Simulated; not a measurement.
# Si2SmAg2, r2SCAN: a self-consistent calculation at fixed positions

Program: an electronic-structure code (development build), plane waves with its own PAW datasets. The cell matches entry 1509716 of the Crystallography Open Database, at 0.990 times its volume per atom.

## Input

Lengths are in Å, energies in eV and positions fractional. Keys for the starting density, mixing and convergence are left out.

```yaml
crystal:
  lattice:
    - [0.0, 4.154793, 0.0]
    - [4.154793, 0.0, 0.0]
    - [2.077397, 2.077397, -5.326786]
  atoms:
    - { symbol: Si, position: [0.378, 0.378, 0.244] }
    - { symbol: Si, position: [0.622, 0.622, 0.756] }
    - { symbol: Sm, position: [0.0, 0.0, 0.0] }
    - { symbol: Ag, position: [0.75, 0.25, 0.5] }
    - { symbol: Ag, position: [0.25, 0.75, 0.5] }
kpoints:
  mp_grid: { grid: [5, 5, 4], shift: [0.0, 0.0, 0.0] }
magnetization:
  spin_polarized: false
scf:
  occupations: { method: fermi_dirac }
  lower_state_search: standard
hamiltonian:
  pseudopotentials: { kind: paw }
  xc: r2scan
basis:
  ecutwfc: 500
```

## Result

- Free energy: -24740.8730 eV per cell, -4948.1746 eV per atom (its zero depends on the PAW datasets)
- Energy extrapolated to zero smearing: -24740.7916 eV per cell
- Valence electrons: 62
- k-points at the start of the run: 33
- Spin: not polarised

Electrons near each atom are the smooth valence density's integral over a sphere (radii in Å: Si 1.40, Sm 1.40, Ag 1.40). The spheres may overlap, only waves up to 11 Å⁻¹ are summed, and the values aren't ionic charges.

| Atom | Electrons |
|---|---|
| Si 1 | 3.54 |
| Si 2 | 3.54 |
| Sm 3 | 13.67 |
| Ag 4 | 18.43 |
| Ag 5 | 18.43 |

Long-wave Fourier components of the smooth valence density, as its integral over the cell times exp(-iG·r), in electrons:

| h k l | d, Å | Re | Im |
|---|---|---|---|
| 0 0 1 | 5.327 | -20.0 | 0.00 |
| 0 1 0 | 3.871 | 7.94 | 0.00 |
| 0 1 1 | 3.871 | 7.94 | 0.00 |
| 1 0 0 | 3.871 | 7.94 | 0.00 |
| 1 0 1 | 3.871 | 7.94 | 0.00 |
| 1 1 1 | 2.938 | -14.4 | 0.00 |
| 1 -1 0 | 2.938 | -14.4 | 0.00 |
| 1 0 -1 | 2.700 | 8.74 | 0.00 |
| 0 1 2 | 2.700 | 8.74 | 0.00 |
| 0 1 -1 | 2.700 | 8.74 | 0.00 |
| 1 0 2 | 2.700 | 8.74 | 0.00 |
| 0 0 2 | 2.663 | 29.1 | 0.00 |
| 1 1 0 | 2.573 | 29.6 | 0.00 |
| 1 -1 1 | 2.573 | 29.6 | 0.00 |

This state isn't known to be the ground state.
